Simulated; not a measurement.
# Zn4P2, HSE06: a self-consistent calculation at fixed positions

Program: an electronic-structure code (development build), plane waves with its own PAW datasets. The cell is a known structure type with other elements put in, at an estimated volume. It was generated, and needn't be a real material.

## Input

Lengths are in Å, energies in eV and positions fractional. Keys for the starting density, mixing and convergence are left out.

```yaml
crystal:
  lattice:
    - [1.54746, 2.680275, 0.0]
    - [-1.54746, 2.680275, 0.0]
    - [0.0, -1.78685, 11.102747]
  atoms:
    - { symbol: Zn, position: [0.29, 0.29, 0.87] }
    - { symbol: Zn, position: [0.71, 0.71, 0.13] }
    - { symbol: Zn, position: [0.123, 0.123, 0.369] }
    - { symbol: Zn, position: [0.877, 0.877, 0.631] }
    - { symbol: P, position: [0.417, 0.417, 0.251] }
    - { symbol: P, position: [0.583, 0.583, 0.749] }
kpoints:
  mp_grid: { grid: [5, 5, 1], shift: [0, 0, 0] }
magnetization:
  spin_polarized: false
scf:
  occupations: { method: fermi_dirac }
hamiltonian:
  pseudopotentials: { kind: paw }
  xc: hse06
basis:
  ecutwfc: 420
```

## Result

The hybrid ran on the mesh above. Its free energy and density were then corrected to a 7×7×2 mesh, by adding the change that a PBE run showed between the two meshes.

- Free energy: -14782.9333 eV per cell, -2463.8222 eV per atom (its zero depends on the PAW datasets)
- Valence electrons: 58
- k-points at the start of the run: 9
- Spin: not polarised

Electrons near each atom are the smooth valence density's integral over a sphere (radii in Å: Zn 1.40, P 1.39). The spheres may overlap, only waves up to 11 Å⁻¹ are summed, and the values aren't ionic charges.

| Atom | Electrons |
|---|---|
| Zn 1 | 11.72 |
| Zn 2 | 11.72 |
| Zn 3 | 11.78 |
| Zn 4 | 11.78 |
| P 5 | 5.34 |
| P 6 | 5.34 |

Long-wave Fourier components of the smooth valence density, as its integral over the cell times exp(-iG·r), in electrons:

| h k l | d, Å | Re | Im |
|---|---|---|---|
| 0 0 1 | 11.103 | 0.04 | 0.00 |
| 0 0 2 | 5.551 | -10.4 | 0.00 |
| 0 0 3 | 3.701 | 0.30 | 0.00 |
| 0 0 4 | 2.776 | -28.7 | 0.00 |
| 0 1 0 | 2.672 | 5.01 | 0.00 |
| 1 0 0 | 2.672 | 5.01 | 0.00 |
| 1 1 -1 | 2.672 | 5.04 | 0.00 |
| 1 1 0 | 2.646 | -12.0 | 0.00 |
| 0 1 -1 | 2.646 | -12.0 | 0.00 |
| 1 0 -1 | 2.646 | -12.0 | 0.00 |
| 1 1 -2 | 2.551 | -8.20 | 0.00 |
| 0 1 1 | 2.551 | -8.20 | 0.00 |
| 1 0 1 | 2.551 | -8.20 | 0.00 |
| 1 1 1 | 2.487 | -23.7 | 0.00 |

This state isn't known to be the ground state.
